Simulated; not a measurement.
# CsCdCl3, a composed functional: a self-consistent calculation at fixed positions

Program: an electronic-structure code (development build), plane waves with its own PAW datasets. The cell is a known structure type with other elements put in, at an estimated volume. It was generated, and needn't be a real material.

## Input

Lengths are in Å, energies in eV and positions fractional. Keys for the starting density, mixing and convergence are left out.

```yaml
crystal:
  lattice:
    - [5.106604, 0.0, 0.0]
    - [0.0, 5.106604, 0.0]
    - [0.0, 0.0, 5.106604]
  atoms:
    - { symbol: Cs, position: [0.0, 0.0, 0.0] }
    - { symbol: Cd, position: [0.5, 0.5, 0.5] }
    - { symbol: Cl, position: [0.0, 0.5, 0.5] }
    - { symbol: Cl, position: [0.5, 0.0, 0.5] }
    - { symbol: Cl, position: [0.5, 0.5, 0.0] }
kpoints:
  mp_grid: { grid: [2, 2, 2], shift: [0, 0, 0] }
magnetization:
  spin_polarized: false
scf:
  occupations: { method: cold, width: 0.0682 }
hamiltonian:
  pseudopotentials: { kind: paw }
  xc:
    exchange: pbe
    correlation: pbe
    exx: { coeff: 0.331, omega: 0.149 }
basis:
  ecutwfc: 420
```

## Result

The hybrid ran on the mesh above. Its free energy and density were then corrected to a 4×4×4 mesh, by adding the change that a PBE run showed between the two meshes.

- Free energy: -17185.7401 eV per cell, -3437.1480 eV per atom (its zero depends on the PAW datasets)
- Valence electrons: 50
- k-points at the start of the run: 4
- Spin: not polarised

Electrons near each atom are the smooth valence density's integral over a sphere (radii in Å: Cs 1.40, Cd 1.40, Cl 1.28). The spheres may overlap, only waves up to 11 Å⁻¹ are summed, and the values aren't ionic charges.

| Atom | Electrons |
|---|---|
| Cs 1 | 6.71 |
| Cd 2 | 18.67 |
| Cl 3 | 6.29 |
| Cl 4 | 6.29 |
| Cl 5 | 6.29 |

Long-wave Fourier components of the smooth valence density, as its integral over the cell times exp(-iG·r), in electrons:

| h k l | d, Å | Re | Im |
|---|---|---|---|
| 0 0 1 | 5.107 | -16.7 | 0.00 |
| 0 1 0 | 5.107 | -16.7 | 0.00 |
| 1 0 0 | 5.107 | -16.7 | 0.00 |
| 0 1 1 | 3.611 | 14.5 | 0.00 |
| 0 1 -1 | 3.611 | 14.5 | 0.00 |
| 1 0 1 | 3.611 | 14.5 | 0.00 |
| 1 0 -1 | 3.611 | 14.5 | 0.00 |
| 1 1 0 | 3.611 | 14.5 | 0.00 |
| 1 -1 0 | 3.611 | 14.5 | 0.00 |
| 1 1 1 | 2.948 | -0.03 | 0.00 |
| 1 1 -1 | 2.948 | -0.03 | 0.00 |
| 1 -1 1 | 2.948 | -0.03 | 0.00 |
| 1 -1 -1 | 2.948 | -0.03 | 0.00 |
| 0 0 2 | 2.553 | 22.0 | 0.00 |

This state isn't known to be the ground state.
